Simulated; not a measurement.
# Mg2Te2, PBE0: a self-consistent calculation at fixed positions

Program: an electronic-structure code (development build), plane waves with its own PAW datasets. The cell matches entry 9008870 of the Crystallography Open Database, at 1.048 times its volume per atom.

## Input

Lengths are in Å, energies in eV and positions fractional. Keys for the starting density, mixing and convergence are left out.

```yaml
crystal:
  lattice:
    - [2.295626, 3.976137, 0.0]
    - [-2.295626, 3.976137, 0.0]
    - [0.0, 0.0, 7.445549]
  atoms:
    - { symbol: Mg, position: [0.33333, 0.33334, 0.0] }
    - { symbol: Mg, position: [0.66666, 0.66667, 0.5] }
    - { symbol: Te, position: [0.33333, 0.33334, 0.385] }
    - { symbol: Te, position: [0.66666, 0.66667, 0.885] }
kpoints:
  mp_grid: { grid: [3, 3, 1], shift: [0, 0, 0] }
magnetization:
  spin_polarized: false
scf:
  occupations: { method: fermi_dirac }
hamiltonian:
  pseudopotentials: { kind: paw }
  xc: pbe0
basis:
  ecutwfc: 420
```

## Result

The hybrid ran on the mesh above. Its free energy and density were then corrected to a 5×5×3 mesh, by adding the change that a PBE run showed between the two meshes.

- Free energy: -17819.6221 eV per cell, -4454.9055 eV per atom (its zero depends on the PAW datasets)
- Valence electrons: 52
- k-points at the start of the run: 3
- Spin: not polarised

Electrons near each atom are the smooth valence density's integral over a sphere (radii in Å: Mg 1.40, Te 1.40). The spheres may overlap, only waves up to 11 Å⁻¹ are summed, and the values aren't ionic charges.

| Atom | Electrons |
|---|---|
| Mg 1 | 8.85 |
| Mg 2 | 8.85 |
| Te 3 | 14.25 |
| Te 4 | 14.25 |

Long-wave Fourier components of the smooth valence density, as its integral over the cell times exp(-iG·r), in electrons:

| h k l | d, Å | Re | Im |
|---|---|---|---|
| 0 1 0 | 3.976 | -19.5 | 0.00 |
| 1 0 0 | 3.976 | -19.5 | 0.00 |
| 1 1 0 | 3.976 | -19.5 | 0.00 |
| 0 0 2 | 3.723 | 18.1 | 22.1 |
| 0 1 1 | 3.507 | -12.3 | 0.92 |
| 0 1 -1 | 3.507 | 12.3 | 0.92 |
| 1 0 1 | 3.507 | -12.3 | 0.92 |
| 1 0 -1 | 3.507 | 12.3 | 0.92 |
| 1 1 1 | 3.507 | 12.3 | -0.92 |
| 1 1 -1 | 3.507 | -12.3 | -0.92 |
| 0 1 2 | 2.718 | -7.86 | -8.48 |
| 0 1 -2 | 2.718 | -7.86 | 8.48 |
| 1 0 2 | 2.718 | -7.86 | -8.48 |
| 1 0 -2 | 2.718 | -7.86 | 8.48 |

This state isn't known to be the ground state.
